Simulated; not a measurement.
# Ge2P6, r2SCAN: a self-consistent calculation at fixed positions

Program: an electronic-structure code (development build), plane waves with its own PAW datasets. The cell is a slab in vacuum. It was generated, and needn't be a real material.

## Input

Lengths are in Å, energies in eV and positions fractional. Keys for the starting density, mixing and convergence are left out.

```yaml
crystal:
  lattice:
    - [5.188291, 0.0, 0.0]
    - [0.540273, 5.181814, 0.0]
    - [0.0, 0.0, 13.226523]
  atoms:
    - { symbol: Ge, position: [0.257962, 0.296366, 0.102367] }
    - { symbol: Ge, position: [0.775058, 0.798069, 0.289404] }
    - { symbol: P, position: [0.812378, 0.83728, 0.098988] }
    - { symbol: P, position: [0.291901, 0.896275, 0.304006] }
    - { symbol: P, position: [0.88219, 0.349466, 0.29779] }
    - { symbol: P, position: [0.263091, 0.257361, 0.282433] }
    - { symbol: P, position: [0.204239, 0.754097, 0.082823] }
    - { symbol: P, position: [0.766397, 0.197417, 0.084556] }
kpoints:
  mp_grid: { grid: [4, 4, 1], shift: [0.0, 0.5, 0.0] }
magnetization:
  spin_polarized: false
scf:
  occupations: { method: fermi_dirac }
  lower_state_search: "off"
hamiltonian:
  pseudopotentials: { kind: paw }
  xc: r2scan
basis:
  ecutwfc: 500
```

## Result

- Free energy: -13155.8369 eV per cell, -1644.4796 eV per atom (its zero depends on the PAW datasets)
- Energy extrapolated to zero smearing: -13155.7815 eV per cell
- Valence electrons: 58
- k-points at the start of the run: 8
- Spin: not polarised

Electrons near each atom are the smooth valence density's integral over a sphere (radii in Å: Ge 1.40, P 1.39). The spheres may overlap, only waves up to 11 Å⁻¹ are summed, and the values aren't ionic charges.

| Atom | Electrons |
|---|---|
| Ge 1 | 12.89 |
| Ge 2 | 12.85 |
| P 3 | 5.23 |
| P 4 | 4.78 |
| P 5 | 4.69 |
| P 6 | 5.33 |
| P 7 | 4.60 |
| P 8 | 4.80 |

Long-wave Fourier components of the smooth valence density, as its integral over the cell times exp(-iG·r), in electrons:

| h k l | d, Å | Re | Im |
|---|---|---|---|
| 0 0 1 | 13.226 | 15.7 | -42.5 |
| 0 0 2 | 6.613 | -12.5 | -10.5 |
| 0 1 0 | 5.182 | 3.77 | -1.06 |
| 1 0 0 | 5.160 | 5.36 | -1.30 |
| 0 1 1 | 4.825 | 0.48 | -11.9 |
| 0 1 -1 | 4.825 | -3.31 | -4.97 |
| 1 0 1 | 4.807 | 2.80 | -12.7 |
| 1 0 -1 | 4.807 | -1.13 | -4.52 |
| 0 0 3 | 4.409 | 9.54 | -5.32 |
| 0 1 2 | 4.079 | -14.6 | -5.43 |
| 0 1 -2 | 4.079 | 8.38 | -11.0 |
| 1 0 2 | 4.068 | -13.2 | -8.76 |
| 1 0 -2 | 4.068 | 9.76 | -8.79 |
| 1 1 0 | 3.862 | -17.6 | 7.10 |

This state isn't known to be the ground state.
